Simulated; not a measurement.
# Mo2Al2O8, PBE with spin-orbit coupling: a self-consistent calculation at fixed positions

Program: an electronic-structure code (development build), plane waves with its own PAW datasets. The cell is a known structure type with other elements put in, at an estimated volume. It was generated, and needn't be a real material.

## Input

Lengths are in Å, energies in eV and positions fractional. Keys for the starting density, mixing and convergence are left out.

```yaml
crystal:
  lattice:
    - [4.661869, 0.0, 0.0]
    - [0.0, 5.69387, 0.0]
    - [-0.026376, 0.0, 4.858277]
  atoms:
    - { symbol: Mo, position: [0.0, 0.8119, 0.25] }
    - { symbol: Mo, position: [0.0, 0.1881, 0.75] }
    - { symbol: Al, position: [0.5, 0.69182, 0.75] }
    - { symbol: Al, position: [0.5, 0.30818, 0.25] }
    - { symbol: O, position: [0.2538, 0.6236, 0.4014] }
    - { symbol: O, position: [0.7462, 0.6236, 0.0986] }
    - { symbol: O, position: [0.7462, 0.3764, 0.5986] }
    - { symbol: O, position: [0.2538, 0.3764, 0.9014] }
    - { symbol: O, position: [0.7835, 0.895, 0.5603] }
    - { symbol: O, position: [0.2165, 0.895, 0.9397] }
    - { symbol: O, position: [0.2165, 0.105, 0.4397] }
    - { symbol: O, position: [0.7835, 0.105, 0.0603] }
kpoints:
  mp_grid: { grid: [4, 3, 4], shift: [0.5, 0.0, 0.0] }
magnetization:
  noncollinear: true
  spin_orbit: true
scf:
  occupations: { method: cold, width: 0.0721 }
hamiltonian:
  pseudopotentials: { kind: paw_fr }
  xc: pbe
basis:
  ecutwfc: 420
```

## Result

- Free energy: -15533.4841 eV per cell, -1294.4570 eV per atom (its zero depends on the PAW datasets)
- Energy extrapolated to zero smearing: -15533.4850 eV per cell
- Valence electrons: 82
- k-points at the start of the run: 16
- Spin: spinor wavefunctions, with every site's spin moment under 0.01 μB

Electrons near each atom are the smooth valence density's integral over a sphere (radii in Å: Mo 1.40, Al 1.40, O 0.95). The spheres may overlap, only waves up to 11 Å⁻¹ are summed, and the values aren't ionic charges.

| Atom | Electrons |
|---|---|
| Mo 1 | 14.25 |
| Mo 2 | 14.25 |
| Al 3 | 2.35 |
| Al 4 | 2.35 |
| O 5 | 5.82 |
| O 6 | 5.82 |
| O 7 | 5.82 |
| O 8 | 5.82 |
| O 9 | 5.80 |
| O 10 | 5.80 |
| O 11 | 5.80 |
| O 12 | 5.80 |

Long-wave Fourier components of the smooth valence density, as its integral over the cell times exp(-iG·r), in electrons:

| h k l | d, Å | Re | Im |
|---|---|---|---|
| 0 1 0 | 5.694 | 9.18 | 0.00 |
| 1 0 0 | 4.662 | 22.2 | 0.00 |
| 0 1 1 | 3.696 | 18.7 | 0.00 |
| 0 1 -1 | 3.696 | -18.7 | 0.00 |
| 1 1 0 | 3.607 | 10.8 | 0.00 |
| 1 -1 0 | 3.607 | 10.8 | 0.00 |
| 1 1 -1 | 2.902 | -13.2 | 0.00 |
| 1 -1 -1 | 2.902 | 13.2 | 0.00 |
| 1 1 1 | 2.890 | 12.8 | 0.00 |
| 1 -1 1 | 2.890 | -12.8 | 0.00 |
| 0 2 0 | 2.847 | -6.15 | 0.00 |
| 0 2 1 | 2.456 | -5.87 | 0.00 |
| 0 2 -1 | 2.456 | 5.87 | 0.00 |
| 1 2 0 | 2.430 | -7.62 | 0.00 |

A later search on this cell and these settings reached a state 1.0 meV per atom lower, so the state above isn't the ground state.
